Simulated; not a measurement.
# VO3Tb, a composed functional: a self-consistent calculation at fixed positions

Program: an electronic-structure code (development build), plane waves with its own PAW datasets. The cell is a known structure type with other elements put in, at an estimated volume. It was generated, and needn't be a real material.

## Input

Lengths are in Å, energies in eV and positions fractional. Keys for the starting density, mixing and convergence are left out.

```yaml
crystal:
  lattice:
    - [3.80106313, 0.0, 0.0]
    - [0.0, 3.80106313, 0.0]
    - [0.0, 0.0, 3.80106313]
  atoms:
    - { symbol: V, position: [0.5, 0.5, 0.5], spin: 2.0 }
    - { symbol: O, position: [0.5, 0.5, 0.0], spin: 0.0 }
    - { symbol: O, position: [0.0, 0.5, 0.5], spin: 0.0 }
    - { symbol: O, position: [0.5, 0.0, 0.5], spin: 0.0 }
    - { symbol: Tb, position: [0.0, 0.0, 0.0], spin: -6.0 }
kpoints:
  mp_grid: { grid: [5, 5, 5], shift: [0, 0, 0] }
magnetization:
  spin_polarized: true
scf:
  occupations: { method: gaussian, width: 0.1013 }
hamiltonian:
  pseudopotentials: { kind: paw }
  xc:
    exchange: pbe
    correlation: pbe
    exx: { coeff: 0.335, omega: 0.107 }
basis:
  ecutwfc: 420
```

## Result

- Free energy: -14565.9731 eV per cell, -2913.1946 eV per atom (its zero depends on the PAW datasets)
- Energy extrapolated to zero smearing: -14565.9731 eV per cell
- Valence electrons: 50
- k-points at the start of the run: 10
- Spin: collinear
- Total spin moment of the cell: about -4.0 μB

Electrons near each atom are the smooth valence density's integral over a sphere (radii in Å: V 1.40, O 0.95, Tb 1.40). The spheres may overlap, only waves up to 11 Å⁻¹ are summed, and the values aren't ionic charges. The spin moments are the program's own, from other spheres that don't overlap.

| Atom | Electrons | Spin moment, μB |
|---|---|---|
| V 1 | 13.87 | 1.45 |
| O 2 | 5.85 | 0.03 |
| O 3 | 5.85 | 0.03 |
| O 4 | 5.85 | 0.03 |
| Tb 5 | 16.39 | -5.97 |

Long-wave Fourier components of the smooth valence density, as the integral over the cell of the density times exp(-iG·r), in electrons:

| h k l | d, Å | Re | Im |
|---|---|---|---|
| 0 0 1 | 3.801 | -1.38 | 0.00 |
| 0 1 0 | 3.801 | -1.38 | 0.00 |
| 1 0 0 | 3.801 | -1.38 | 0.00 |
| 0 1 1 | 2.688 | 13.8 | 0.00 |
| 0 1 -1 | 2.688 | 13.9 | 0.00 |
| 1 0 1 | 2.688 | 13.8 | 0.00 |
| 1 0 -1 | 2.688 | 13.9 | 0.00 |
| 1 1 0 | 2.688 | 13.9 | 0.00 |
| 1 -1 0 | 2.688 | 13.8 | 0.00 |
| 1 1 1 | 2.195 | 12.6 | 0.00 |
| 1 1 -1 | 2.195 | 12.5 | 0.00 |
| 1 -1 1 | 2.195 | 12.6 | 0.00 |
| 1 -1 -1 | 2.195 | 12.6 | 0.00 |
| 0 0 2 | 1.901 | 21.0 | 0.00 |

This state isn't known to be the ground state. A hybrid can settle in a wrong state on a partly filled d or f shell, so these values are doubtful.
